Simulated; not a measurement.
# CsGeF6, PBE: a self-consistent calculation at fixed positions

Program: an electronic-structure code (development build), plane waves with its own PAW datasets. The cell is a known structure type with other elements put in, then strained and with its atoms displaced. It was generated, and needn't be a real material.

## Input

Lengths are in Å, energies in eV and positions fractional. Keys for the starting density, mixing and convergence are left out.

```yaml
crystal:
  lattice:
    - [3.90918, 2.263358, 2.6784]
    - [-3.948223, 2.267741, 2.730803]
    - [-0.015726, -4.492936, 2.672979]
  atoms:
    - { symbol: Cs, position: [0.510817, 0.508199, 0.498905] }
    - { symbol: Ge, position: [0.006243, 0.995749, 0.004078] }
    - { symbol: F, position: [0.19208, 0.274897, 0.921969] }
    - { symbol: F, position: [0.9365, 0.200622, 0.292676] }
    - { symbol: F, position: [0.260826, 0.932751, 0.174173] }
    - { symbol: F, position: [0.804306, 0.733385, 0.087656] }
    - { symbol: F, position: [0.079186, 0.792467, 0.687625] }
    - { symbol: F, position: [0.739445, 0.082852, 0.808652] }
kpoints:
  mp_grid: { grid: [4, 4, 4], shift: [0.0, 0.5, 0.0] }
magnetization:
  spin_polarized: false
scf:
  occupations: { method: fermi_dirac }
  lower_state_search: "off"
hamiltonian:
  pseudopotentials: { kind: paw }
  xc: pbe
basis:
  ecutwfc: 420
```

## Result

- Free energy: -14816.7343 eV per cell, -1852.0918 eV per atom (its zero depends on the PAW datasets)
- Energy extrapolated to zero smearing: -14816.5988 eV per cell
- Valence electrons: 65
- k-points at the start of the run: 32
- Spin: not polarised

Electrons near each atom are the smooth valence density's integral over a sphere (radii in Å: Cs 1.40, Ge 1.40, F 0.96). The spheres may overlap, only waves up to 11 Å⁻¹ are summed, and the values aren't ionic charges.

| Atom | Electrons |
|---|---|
| Cs 1 | 6.68 |
| Ge 2 | 15.78 |
| F 3 | 6.67 |
| F 4 | 6.63 |
| F 5 | 6.84 |
| F 6 | 6.69 |
| F 7 | 6.59 |
| F 8 | 6.69 |

Long-wave Fourier components of the smooth valence density, as its integral over the cell times exp(-iG·r), in electrons:

| h k l | d, Å | Re | Im |
|---|---|---|---|
| 0 1 0 | 5.244 | 19.3 | 0.18 |
| 1 0 0 | 5.181 | 21.0 | -0.57 |
| 0 0 1 | 5.160 | 18.1 | -0.66 |
| 1 -1 0 | 3.928 | 17.8 | -0.54 |
| 0 1 -1 | 3.910 | 17.1 | -0.06 |
| 1 0 -1 | 3.907 | 15.3 | -0.20 |
| 0 1 1 | 3.483 | 15.9 | -1.35 |
| 1 1 0 | 3.482 | 15.0 | -0.89 |
| 1 0 1 | 3.448 | 13.2 | -1.62 |
| 1 -1 -1 | 3.138 | 14.1 | 1.69 |
| 1 1 -1 | 3.128 | 12.1 | -1.26 |
| 1 -1 1 | 3.114 | 12.2 | -2.05 |
| 1 1 1 | 2.694 | -17.3 | -0.12 |
| 0 2 0 | 2.622 | -1.29 | -0.18 |

This state isn't known to be the ground state.
